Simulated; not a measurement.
# Cu10P10Li20, r2SCAN: a self-consistent calculation at fixed positions

Program: an electronic-structure code (development build), plane waves with its own PAW datasets. The cell is a slab in vacuum. It was generated, and needn't be a real material.

## Input

Lengths are in Å, energies in eV and positions fractional. Keys for the starting density, mixing and convergence are left out.

```yaml
crystal:
  lattice:
    - [7.874977, 0.0, 0.0]
    - [0.016635, 4.100992, 0.0]
    - [0.0, 0.0, 33.31013876]
  atoms:
    - { symbol: Cu, position: [0.237839, 0.418316, 0.32403726] }
    - { symbol: Cu, position: [0.222635, 0.885478, 0.42934869] }
    - { symbol: Cu, position: [0.230425, 0.371828, 0.53587459] }
    - { symbol: Cu, position: [0.233281, 0.845481, 0.639786] }
    - { symbol: Cu, position: [0.222165, 0.371797, 0.74482244] }
    - { symbol: Cu, position: [0.745561, 0.409638, 0.32418938] }
    - { symbol: Cu, position: [0.731212, 0.889435, 0.42576712] }
    - { symbol: Cu, position: [0.729397, 0.373557, 0.53425808] }
    - { symbol: Cu, position: [0.733593, 0.863523, 0.64059843] }
    - { symbol: Cu, position: [0.726294, 0.353266, 0.74414959] }
    - { symbol: P, position: [0.248776, 0.420294, 0.25631347] }
    - { symbol: P, position: [0.247062, 0.891359, 0.35965399] }
    - { symbol: P, position: [0.245792, 0.396755, 0.46576449] }
    - { symbol: P, position: [0.240306, 0.879822, 0.56987064] }
    - { symbol: P, position: [0.242232, 0.355548, 0.67315349] }
    - { symbol: P, position: [0.750064, 0.897289, 0.28773012] }
    - { symbol: P, position: [0.750456, 0.428835, 0.39409638] }
    - { symbol: P, position: [0.740205, 0.886556, 0.50059637] }
    - { symbol: P, position: [0.734588, 0.39307, 0.60317378] }
    - { symbol: P, position: [0.727812, 0.851127, 0.7094272] }
    - { symbol: Li, position: [0.591965, 0.416215, 0.25517756] }
    - { symbol: Li, position: [0.578499, 0.8987, 0.36002594] }
    - { symbol: Li, position: [0.567111, 0.385325, 0.46532985] }
    - { symbol: Li, position: [0.570419, 0.886456, 0.57090123] }
    - { symbol: Li, position: [0.564691, 0.358868, 0.67605469] }
    - { symbol: Li, position: [0.07809, 0.887502, 0.28892369] }
    - { symbol: Li, position: [0.076554, 0.398108, 0.39251748] }
    - { symbol: Li, position: [0.078899, 0.893088, 0.49831704] }
    - { symbol: Li, position: [0.067435, 0.372451, 0.60543138] }
    - { symbol: Li, position: [0.069449, 0.864052, 0.71102365] }
    - { symbol: Li, position: [0.923287, 0.406197, 0.25572253] }
    - { symbol: Li, position: [0.919394, 0.903662, 0.35670014] }
    - { symbol: Li, position: [0.899319, 0.38339, 0.46531481] }
    - { symbol: Li, position: [0.903833, 0.8811, 0.57048247] }
    - { symbol: Li, position: [0.894472, 0.373389, 0.67429358] }
    - { symbol: Li, position: [0.412652, 0.912735, 0.29048755] }
    - { symbol: Li, position: [0.401593, 0.388164, 0.39330818] }
    - { symbol: Li, position: [0.400645, 0.890766, 0.49821423] }
    - { symbol: Li, position: [0.402517, 0.374344, 0.60427123] }
    - { symbol: Li, position: [0.392156, 0.868442, 0.71227239] }
kpoints:
  mp_grid: { grid: [3, 5, 1], shift: [0.0, 0.5, 0.0] }
magnetization:
  spin_polarized: false
scf:
  occupations: { method: fermi_dirac, width: 0.0306 }
  lower_state_search: "off"
hamiltonian:
  pseudopotentials: { kind: paw }
  xc: r2scan
efield:
  axis: 3
  dipole_correction: true
  amplitude: 0.077
basis:
  ecutwfc: 500
```

## Result

- Free energy: -78025.5036 eV per cell, -1950.6376 eV per atom (its zero depends on the PAW datasets)
- Energy extrapolated to zero smearing: -78025.4907 eV per cell
- Valence electrons: 300
- k-points at the start of the run: 8
- Spin: not polarised

Electrons near each atom are the smooth valence density's integral over a sphere (radii in Å: Cu 1.40, P 1.39, Li 1.40). The spheres may overlap, only waves up to 11 Å⁻¹ are summed, and the values aren't ionic charges.

| Atom | Electrons |
|---|---|
| Cu 1 | 18.78 |
| Cu 2 | 18.68 |
| Cu 3 | 18.71 |
| Cu 4 | 18.71 |
| Cu 5 | 18.22 |
| Cu 6 | 18.68 |
| Cu 7 | 18.72 |
| Cu 8 | 18.75 |
| Cu 9 | 18.70 |
| Cu 10 | 18.33 |
| P 11 | 4.39 |
| P 12 | 4.69 |
| P 13 | 4.65 |
| P 14 | 4.66 |
| P 15 | 4.65 |
| P 16 | 4.57 |
| P 17 | 4.77 |
| P 18 | 4.64 |
| P 19 | 4.68 |
| P 20 | 4.60 |
| Li 21 | 2.63 |
| Li 22 | 2.84 |
| Li 23 | 2.82 |
| Li 24 | 2.85 |
| Li 25 | 2.86 |
| Li 26 | 2.83 |
| Li 27 | 2.87 |
| Li 28 | 2.87 |
| Li 29 | 2.83 |
| Li 30 | 2.70 |
| Li 31 | 2.65 |
| Li 32 | 2.82 |
| Li 33 | 2.77 |
| Li 34 | 2.80 |
| Li 35 | 2.80 |
| Li 36 | 2.77 |
| Li 37 | 2.79 |
| Li 38 | 2.82 |
| Li 39 | 2.85 |
| Li 40 | 2.71 |

Long-wave Fourier components of the smooth valence density, as the integral over the cell of the density times exp(-iG·r), in electrons:

| h k l | d, Å | Re | Im |
|---|---|---|---|
| 0 0 1 | 33.310 | -180 | 17.3 |
| 0 0 2 | 16.655 | -15.5 | 3.20 |
| 0 0 3 | 11.103 | 57.9 | -18.3 |
| 0 0 4 | 8.328 | 11.4 | -7.64 |
| 1 0 0 | 7.875 | 1.97 | -0.36 |
| 1 0 1 | 7.664 | -1.72 | -1.45 |
| 1 0 -1 | 7.664 | -0.11 | 1.71 |
| 1 0 2 | 7.119 | -1.37 | 1.24 |
| 1 0 -2 | 7.119 | 0.02 | -2.52 |
| 0 0 5 | 6.662 | -27.4 | 23.0 |
| 1 0 3 | 6.423 | 2.61 | 0.90 |
| 1 0 -3 | 6.423 | -1.00 | 2.37 |
| 1 0 4 | 5.722 | -0.46 | -1.10 |
| 1 0 -4 | 5.722 | 0.13 | -0.28 |

This state isn't known to be the ground state.
